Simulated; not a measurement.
# Ni2C2S6, a composed functional: a self-consistent calculation at fixed positions

Program: an electronic-structure code (development build), plane waves with its own PAW datasets. The cell is a known structure type with other elements put in, at an estimated volume. It was generated, and needn't be a real material.

## Input

Lengths are in Å, energies in eV and positions fractional. Keys for the starting density, mixing and convergence are left out.

```yaml
crystal:
  lattice:
    - [5.720045, 0.0, 0.0]
    - [-2.860023, 4.953705, 0.0]
    - [-2.860023, 1.651231, 6.092108]
  atoms:
    - { symbol: Ni, position: [0.0, 0.0, 0.0] }
    - { symbol: Ni, position: [0.5, 0.5, 0.5] }
    - { symbol: C, position: [0.25, 0.75, 0.75] }
    - { symbol: C, position: [0.75, 0.25, 0.25] }
    - { symbol: S, position: [0.9701, 0.4701, 0.75] }
    - { symbol: S, position: [0.5299, 0.75, 0.75] }
    - { symbol: S, position: [0.25, 0.0299, 0.75] }
    - { symbol: S, position: [0.0299, 0.5299, 0.25] }
    - { symbol: S, position: [0.4701, 0.25, 0.25] }
    - { symbol: S, position: [0.75, 0.9701, 0.25] }
kpoints:
  mp_grid: { grid: [4, 4, 3], shift: [0.5, 0.5, 0.0] }
magnetization:
  spin_polarized: false
scf:
  occupations: { method: fermi_dirac, width: 0.1223 }
  lower_state_search: "off"
hamiltonian:
  pseudopotentials: { kind: paw }
  xc: { exchange: { b88: 0.49, rpw86: 0.51 }, correlation: lyp }
basis:
  ecutwfc: 420
```

## Result

- Free energy: -17691.8641 eV per cell, -1769.1864 eV per atom (its zero depends on the PAW datasets)
- Energy extrapolated to zero smearing: -17691.7041 eV per cell
- Valence electrons: 80
- k-points at the start of the run: 16
- Spin: not polarised

Electrons near each atom are the smooth valence density's integral over a sphere (radii in Å: Ni 1.38, C 1.06, S 1.32). The spheres may overlap, only waves up to 11 Å⁻¹ are summed, and the values aren't ionic charges.

| Atom | Electrons |
|---|---|
| Ni 1 | 17.21 |
| Ni 2 | 17.21 |
| C 3 | 4.80 |
| C 4 | 4.80 |
| S 5 | 5.76 |
| S 6 | 5.76 |
| S 7 | 5.76 |
| S 8 | 5.76 |
| S 9 | 5.76 |
| S 10 | 5.76 |

Long-wave Fourier components of the smooth valence density, as its integral over the cell times exp(-iG·r), in electrons:

| h k l | d, Å | Re | Im |
|---|---|---|---|
| 0 1 1 | 4.355 | 20.0 | 0.00 |
| 1 0 -1 | 4.355 | 20.0 | 0.00 |
| 1 -1 0 | 4.355 | 20.0 | 0.00 |
| 0 1 -1 | 3.359 | 37.3 | 0.00 |
| 1 0 1 | 3.359 | 37.3 | 0.00 |
| 1 -1 -2 | 3.359 | 37.3 | 0.00 |
| 0 0 2 | 3.046 | 6.84 | 0.00 |
| 1 1 0 | 2.860 | 24.7 | 0.00 |
| 1 -2 -1 | 2.860 | 24.7 | 0.00 |
| 2 -1 -1 | 2.860 | 24.7 | 0.00 |
| 1 1 1 | 2.589 | 9.12 | 0.00 |
| 1 1 -1 | 2.589 | -9.12 | 0.00 |
| 1 -2 0 | 2.589 | 9.12 | 0.00 |
| 1 -2 -2 | 2.589 | -9.12 | 0.00 |

This state isn't known to be the ground state.
